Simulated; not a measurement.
# Pb2Sb2O4Cl2, r2SCAN: a self-consistent calculation at fixed positions

Program: an electronic-structure code (development build), plane waves with its own PAW datasets. The cell is a slab in vacuum. It was generated, and needn't be a real material.

## Input

Lengths are in Å, energies in eV and positions fractional. Keys for the starting density, mixing and convergence are left out.

```yaml
crystal:
  lattice:
    - [5.366875, 0.0, 0.0]
    - [0.051749, -6.656605, 0.0]
    - [0.0, 0.0, 21.13170529]
  atoms:
    - { symbol: Pb, position: [0.743371, 0.377391, 0.47415149] }
    - { symbol: Pb, position: [0.239078, 0.976859, 0.53033087] }
    - { symbol: Sb, position: [0.748554, 0.8629, 0.40223919] }
    - { symbol: Sb, position: [0.247481, 0.48073, 0.59776081] }
    - { symbol: O, position: [0.992209, 0.068232, 0.4334264] }
    - { symbol: O, position: [0.489664, 0.271233, 0.5664305] }
    - { symbol: O, position: [0.984717, 0.279597, 0.56748749] }
    - { symbol: O, position: [0.508235, 0.077076, 0.43561533] }
    - { symbol: Cl, position: [0.742532, 0.773575, 0.55762479] }
    - { symbol: Cl, position: [0.237626, 0.579196, 0.44489124] }
kpoints:
  mp_grid: { grid: [4, 3, 1], shift: [0.0, 0.5, 0.0] }
magnetization:
  spin_polarized: false
scf:
  occupations: { method: gaussian, width: 0.2151 }
  lower_state_search: "off"
hamiltonian:
  pseudopotentials: { kind: paw }
  xc: r2scan
efield:
  axis: 3
  dipole_correction: true
  amplitude: 0.281
basis:
  ecutwfc: 500
```

## Result

- Free energy: -41280.2519 eV per cell, -4128.0252 eV per atom (its zero depends on the PAW datasets)
- Energy extrapolated to zero smearing: -41280.2502 eV per cell
- Valence electrons: 96
- k-points at the start of the run: 7
- Spin: not polarised

Electrons near each atom are the smooth valence density's integral over a sphere (radii in Å: Pb 1.40, Sb 1.40, O 0.95, Cl 1.28). The spheres may overlap, only waves up to 11 Å⁻¹ are summed, and the values aren't ionic charges.

| Atom | Electrons |
|---|---|
| Pb 1 | 11.78 |
| Pb 2 | 11.77 |
| Sb 3 | 13.01 |
| Sb 4 | 12.99 |
| O 5 | 5.59 |
| O 6 | 5.60 |
| O 7 | 5.58 |
| O 8 | 5.57 |
| Cl 9 | 6.19 |
| Cl 10 | 6.19 |

Long-wave Fourier components of the smooth valence density, as its integral over the cell times exp(-iG·r), in electrons:

| h k l | d, Å | Re | Im |
|---|---|---|---|
| 0 0 1 | 21.132 | -86.2 | 0.51 |
| 0 0 2 | 10.566 | 60.2 | -0.90 |
| 0 0 3 | 7.044 | -27.2 | 1.07 |
| 0 1 0 | 6.657 | 2.90 | -5.81 |
| 0 1 1 | 6.349 | 3.09 | -4.81 |
| 0 1 -1 | 6.349 | -9.39 | 17.6 |
| 0 1 2 | 5.632 | -6.02 | 9.64 |
| 0 1 -2 | 5.632 | 13.3 | -24.8 |
| 1 0 0 | 5.367 | 0.54 | 0.81 |
| 0 0 4 | 5.283 | -2.64 | -0.95 |
| 1 0 1 | 5.202 | 13.1 | -0.64 |
| 1 0 -1 | 5.202 | -14.0 | -0.84 |
| 0 1 3 | 4.838 | 5.05 | -7.23 |
| 0 1 -3 | 4.838 | -12.6 | 23.5 |

This state isn't known to be the ground state.
